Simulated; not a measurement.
# CsHgCl3, r2SCAN with spin-orbit coupling: a self-consistent calculation at fixed positions

Program: an electronic-structure code (development build), plane waves with its own PAW datasets. The cell is strained, with displaced atoms. It was generated, and needn't be a real material.

## Input

Lengths are in Å, energies in eV and positions fractional. Keys for the starting density, mixing and convergence are left out.

```yaml
crystal:
  lattice:
    - [5.538948, -0.219701, -0.034892]
    - [-0.219701, 5.325807, -0.060272]
    - [-0.034892, -0.060272, 5.483561]
  atoms:
    - { symbol: Cs, position: [0.994462, 0.996909, 0.002374] }
    - { symbol: Hg, position: [0.494073, 0.497986, 0.497677] }
    - { symbol: Cl, position: [0.00454, 0.492482, 0.50182] }
    - { symbol: Cl, position: [0.501389, 0.998515, 0.501506] }
    - { symbol: Cl, position: [0.503232, 0.496517, 0.005831] }
kpoints:
  mp_grid: { grid: [3, 4, 4], shift: [0.0, 0.0, 0.0] }
magnetization:
  noncollinear: true
  spin_orbit: true
scf:
  occupations: { method: fermi_dirac, width: 0.0494 }
hamiltonian:
  pseudopotentials: { kind: paw_fr }
  xc: r2scan
basis:
  ecutwfc: 500
```

## Result

- Free energy: -22732.4645 eV per cell, -4546.4929 eV per atom (its zero depends on the PAW datasets)
- Energy extrapolated to zero smearing: -22732.4624 eV per cell
- Valence electrons: 50
- k-points at the start of the run: 26
- Spin: spinor wavefunctions, with every site's spin moment under 0.01 μB

Electrons near each atom are the smooth valence density's integral over a sphere (radii in Å: Cs 1.40, Hg 1.40, Cl 1.28). The spheres may overlap, only waves up to 11 Å⁻¹ are summed, and the values aren't ionic charges.

| Atom | Electrons |
|---|---|
| Cs 1 | 6.66 |
| Hg 2 | 18.34 |
| Cl 3 | 6.18 |
| Cl 4 | 6.18 |
| Cl 5 | 6.17 |

Long-wave Fourier components of the smooth valence density, as its integral over the cell times exp(-iG·r), in electrons:

| h k l | d, Å | Re | Im |
|---|---|---|---|
| 1 0 0 | 5.525 | -16.5 | -0.42 |
| 0 0 1 | 5.482 | -16.5 | -0.43 |
| 0 1 0 | 5.312 | -16.4 | -0.44 |
| 1 -1 0 | 3.994 | 14.7 | 0.69 |
| 1 0 -1 | 3.919 | 14.5 | 0.57 |
| 1 0 1 | 3.864 | 14.4 | 1.23 |
| 0 1 -1 | 3.860 | 14.4 | 0.03 |
| 0 1 1 | 3.772 | 14.2 | 0.65 |
| 1 1 0 | 3.683 | 14.0 | 0.86 |
| 1 -1 1 | 3.239 | 1.93 | -1.28 |
| 1 -1 -1 | 3.217 | 1.86 | -0.33 |
| 1 1 -1 | 3.094 | 1.39 | 0.05 |
| 1 1 1 | 3.022 | 1.13 | -0.82 |
| 2 0 0 | 2.762 | 23.3 | 0.68 |

This state isn't known to be the ground state.
